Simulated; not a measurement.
# B4Dy4, PBE: a self-consistent calculation at fixed positions

Program: an electronic-structure code (development build), plane waves with its own PAW datasets. The cell is a known structure type with other elements put in, at an estimated volume. It was generated, and needn't be a real material.

## Input

Lengths are in Å, energies in eV and positions fractional. Keys for the starting density, mixing and convergence are left out.

```yaml
crystal:
  lattice:
    - [4.05806478, 0.0, 0.0]
    - [2.02903239, -6.12670687, 0.0]
    - [0.0, 0.0, -6.00387017]
  atoms:
    - { symbol: B, position: [0.40206, 0.19588, 0.44428] }
    - { symbol: B, position: [0.59794, 0.80412, 0.94428] }
    - { symbol: B, position: [0.59794, 0.80412, 0.55572] }
    - { symbol: B, position: [0.40206, 0.19588, 0.05572] }
    - { symbol: Dy, position: [0.04827, 0.90346, 0.25], spin: 5.0 }
    - { symbol: Dy, position: [0.95173, 0.09654, 0.75], spin: 5.0 }
    - { symbol: Dy, position: [0.22565, 0.5487, 0.75], spin: 5.0 }
    - { symbol: Dy, position: [0.77435, 0.4513, 0.25], spin: 5.0 }
kpoints:
  mp_grid: { grid: [5, 3, 3], shift: [0.0, 0.5, 0.0] }
magnetization:
  spin_polarized: true
scf:
  occupations: { method: fermi_dirac }
hamiltonian:
  pseudopotentials: { kind: paw }
  xc: pbe
basis:
  ecutwfc: 420
```

## Result

- Free energy: -43044.2824 eV per cell, -5380.5353 eV per atom (its zero depends on the PAW datasets)
- Energy extrapolated to zero smearing: -43043.9390 eV per cell
- Valence electrons: 92
- k-points at the start of the run: 23 (the crystal's symmetry wasn't imposed)
- Spin: collinear
- Total spin moment of the cell: about 20.0 μB

Electrons near each atom are the smooth valence density's integral over a sphere (radii in Å: B 1.15, Dy 1.40). The spheres may overlap, only waves up to 11 Å⁻¹ are summed, and the values aren't ionic charges. The spin moments are the program's own, from other spheres that don't overlap.

| Atom | Electrons | Spin moment, μB |
|---|---|---|
| B 1 | 2.43 | 0.02 |
| B 2 | 2.43 | 0.02 |
| B 3 | 2.42 | 0.02 |
| B 4 | 2.42 | 0.02 |
| Dy 5 | 17.82 | 4.80 |
| Dy 6 | 17.82 | 4.80 |
| Dy 7 | 17.79 | 4.81 |
| Dy 8 | 17.79 | 4.81 |

Long-wave Fourier components of the smooth valence density, as its integral over the cell times exp(-iG·r), in electrons:

| h k l | d, Å | Re | Im |
|---|---|---|---|
| 0 1 0 | 6.127 | -1.18 | 0.00 |
| 0 1 1 | 4.288 | 5.53 | 0.00 |
| 0 1 -1 | 4.288 | -5.53 | 0.00 |
| 1 0 0 | 3.852 | 26.2 | 0.00 |
| 1 1 0 | 3.852 | 26.2 | 0.00 |
| 1 0 1 | 3.242 | 17.2 | 0.00 |
| 1 0 -1 | 3.242 | -17.2 | 0.00 |
| 1 1 1 | 3.242 | -17.2 | 0.00 |
| 1 1 -1 | 3.242 | 17.2 | 0.00 |
| 0 2 0 | 3.063 | 25.0 | 0.00 |
| 0 0 2 | 3.002 | -45.7 | 0.00 |
| 1 2 0 | 2.879 | 5.73 | 0.00 |
| 1 -1 0 | 2.879 | 5.72 | 0.00 |
| 0 2 1 | 2.729 | 34.5 | 0.00 |

This state isn't known to be the ground state. An open f shell has many self-consistent states, and a run often ends in a higher one.
